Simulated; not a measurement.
# Cl12Ir4, PBE: a self-consistent calculation at fixed positions

Program: an electronic-structure code (development build), plane waves with its own PAW datasets. The cell matches entry 1534192 of the Crystallography Open Database, at 0.988 times its volume per atom.

## Input

Lengths are in Å, energies in eV and positions fractional. Keys for the starting density, mixing and convergence are left out.

```yaml
crystal:
  lattice:
    - [-3.460967, 4.885193, 0.0]
    - [3.460967, 0.0, 10.367962]
    - [3.460967, 4.885193, 0.0]
  atoms:
    - { symbol: Cl, position: [0.2784, 0.0746, 0.4476] }
    - { symbol: Cl, position: [0.7962, 0.0746, 0.9778] }
    - { symbol: Cl, position: [0.9778, 0.4254, 0.7962] }
    - { symbol: Cl, position: [0.4476, 0.4254, 0.2784] }
    - { symbol: Cl, position: [0.7216, 0.9254, 0.5524] }
    - { symbol: Cl, position: [0.2038, 0.9254, 0.0222] }
    - { symbol: Cl, position: [0.0222, 0.5746, 0.2038] }
    - { symbol: Cl, position: [0.5524, 0.5746, 0.7216] }
    - { symbol: Ir, position: [0.04164, 0.08328, 0.20836] }
    - { symbol: Ir, position: [0.20836, 0.41672, 0.04164] }
    - { symbol: Ir, position: [0.95836, 0.91672, 0.79164] }
    - { symbol: Ir, position: [0.79164, 0.58328, 0.95836] }
    - { symbol: Cl, position: [0.3445, 0.25, 0.9055] }
    - { symbol: Cl, position: [0.9055, 0.25, 0.3445] }
    - { symbol: Cl, position: [0.6555, 0.75, 0.0945] }
    - { symbol: Cl, position: [0.0945, 0.75, 0.6555] }
kpoints:
  mp_grid: { grid: [4, 2, 4], shift: [0.5, 0.0, 0.5] }
magnetization:
  spin_polarized: false
scf:
  occupations: { method: gaussian, width: 0.1443 }
  lower_state_search: "off"
hamiltonian:
  pseudopotentials: { kind: paw }
  xc: pbe
basis:
  ecutwfc: 420
```

## Result

- Free energy: -60702.5349 eV per cell, -3793.9084 eV per atom (its zero depends on the PAW datasets)
- Energy extrapolated to zero smearing: -60702.5349 eV per cell
- Valence electrons: 152
- k-points at the start of the run: 12
- Spin: not polarised

Electrons near each atom are the smooth valence density's integral over a sphere (radii in Å: Cl 1.28, Ir 1.40). The spheres may overlap, only waves up to 11 Å⁻¹ are summed, and the values aren't ionic charges.

| Atom | Electrons |
|---|---|
| Cl 1 | 6.29 |
| Cl 2 | 6.29 |
| Cl 3 | 6.29 |
| Cl 4 | 6.29 |
| Cl 5 | 6.29 |
| Cl 6 | 6.29 |
| Cl 7 | 6.29 |
| Cl 8 | 6.29 |
| Ir 9 | 16.18 |
| Ir 10 | 16.18 |
| Ir 11 | 16.18 |
| Ir 12 | 16.18 |
| Cl 13 | 6.36 |
| Cl 14 | 6.36 |
| Cl 15 | 6.36 |
| Cl 16 | 6.36 |

Long-wave Fourier components of the smooth valence density, as its integral over the cell times exp(-iG·r), in electrons:

| h k l | d, Å | Re | Im |
|---|---|---|---|
| 0 0 1 | 5.450 | 39.4 | 0.00 |
| 0 1 1 | 5.450 | -39.4 | 0.00 |
| 1 0 0 | 5.450 | 39.4 | 0.00 |
| 1 -1 0 | 5.450 | 39.4 | 0.00 |
| 0 2 0 | 5.184 | 31.8 | 0.00 |
| 1 1 1 | 4.419 | -27.9 | 0.00 |
| 1 -1 1 | 4.419 | 27.9 | 0.00 |
| 0 1 -1 | 4.374 | 3.00 | 0.00 |
| 0 2 1 | 4.374 | -3.00 | 0.00 |
| 1 1 0 | 4.374 | -3.00 | 0.00 |
| 1 -2 0 | 4.374 | -3.00 | 0.00 |
| 0 3 1 | 3.343 | -26.0 | 0.00 |
| 0 2 -1 | 3.343 | 26.0 | 0.00 |
| 1 2 0 | 3.343 | 26.0 | 0.00 |

This state isn't known to be the ground state.
